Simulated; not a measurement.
# HSiGaCaPd3YbB, PBE: a self-consistent calculation at fixed positions

Program: an electronic-structure code (development build), plane waves with its own PAW datasets. The cell is a stack of two films. It was generated, and needn't be a real material.

## Input

Lengths are in Å, energies in eV and positions fractional. Keys for the starting density, mixing and convergence are left out.

```yaml
crystal:
  lattice:
    - [4.466607, -0.027089, 0.009304]
    - [-0.025033, 4.198037, 0.007639]
    - [0.017067, 0.015163, 8.14399]
  atoms:
    - { symbol: H, position: [0.999956, 0.188547, 0.092847] }
    - { symbol: Si, position: [0.506522, 0.68516, 0.236663] }
    - { symbol: Ga, position: [0.623145, 0.216289, 0.08524] }
    - { symbol: Ca, position: [0.058408, 0.204518, 0.397783] }
    - { symbol: Pd, position: [0.764586, 0.626549, 0.620541] }
    - { symbol: Pd, position: [0.278859, 0.134067, 0.616238] }
    - { symbol: Pd, position: [0.292418, 0.601993, 0.84775] }
    - { symbol: Yb, position: [0.767341, 0.14073, 0.850254] }
    - { symbol: B, position: [0.279468, 0.596947, 0.616416] }
kpoints:
  mp_grid: { grid: [4, 4, 3], shift: [0.0, 0.5, 0.0] }
magnetization:
  spin_polarized: false
scf:
  occupations: { method: fermi_dirac }
  lower_state_search: "off"
hamiltonian:
  pseudopotentials: { kind: paw }
  xc: pbe
basis:
  ecutwfc: 420
```

## Result

- Free energy: -41116.7052 eV per cell, -4568.5228 eV per atom (its zero depends on the PAW datasets)
- Energy extrapolated to zero smearing: -41116.6030 eV per cell
- Valence electrons: 109
- k-points at the start of the run: 24
- Spin: not polarised

Electrons near each atom are the smooth valence density's integral over a sphere (radii in Å: H 0.66, Si 1.40, Ga 1.40, Ca 1.40, Pd 1.40, Yb 1.40, B 1.15). The spheres may overlap, only waves up to 11 Å⁻¹ are summed, and the values aren't ionic charges.

| Atom | Electrons |
|---|---|
| H 1 | 0.66 |
| Si 2 | 3.06 |
| Ga 3 | 12.89 |
| Ca 4 | 9.18 |
| Pd 5 | 17.42 |
| Pd 6 | 17.93 |
| Pd 7 | 17.50 |
| Yb 8 | 22.58 |
| B 9 | 3.33 |

Long-wave Fourier components of the smooth valence density, as its integral over the cell times exp(-iG·r), in electrons:

| h k l | d, Å | Re | Im |
|---|---|---|---|
| 0 0 1 | 8.144 | 0.52 | 41.1 |
| 1 0 0 | 4.466 | -5.65 | 8.63 |
| 0 1 0 | 4.198 | 2.32 | -21.8 |
| 0 0 2 | 4.072 | -2.61 | -2.13 |
| 1 0 1 | 3.923 | -11.8 | 12.1 |
| 1 0 -1 | 3.909 | -9.54 | 14.1 |
| 0 1 1 | 3.737 | -0.74 | -10.5 |
| 0 1 -1 | 3.726 | 5.73 | -5.36 |
| 1 -1 0 | 3.077 | -5.06 | 6.94 |
| 1 1 0 | 3.041 | 10.0 | 4.13 |
| 1 0 2 | 3.015 | 1.40 | 10.8 |
| 1 0 -2 | 3.003 | -1.50 | -9.75 |
| 0 1 2 | 2.928 | 5.03 | -3.56 |
| 0 1 -2 | 2.917 | -0.69 | -8.15 |

This state isn't known to be the ground state.
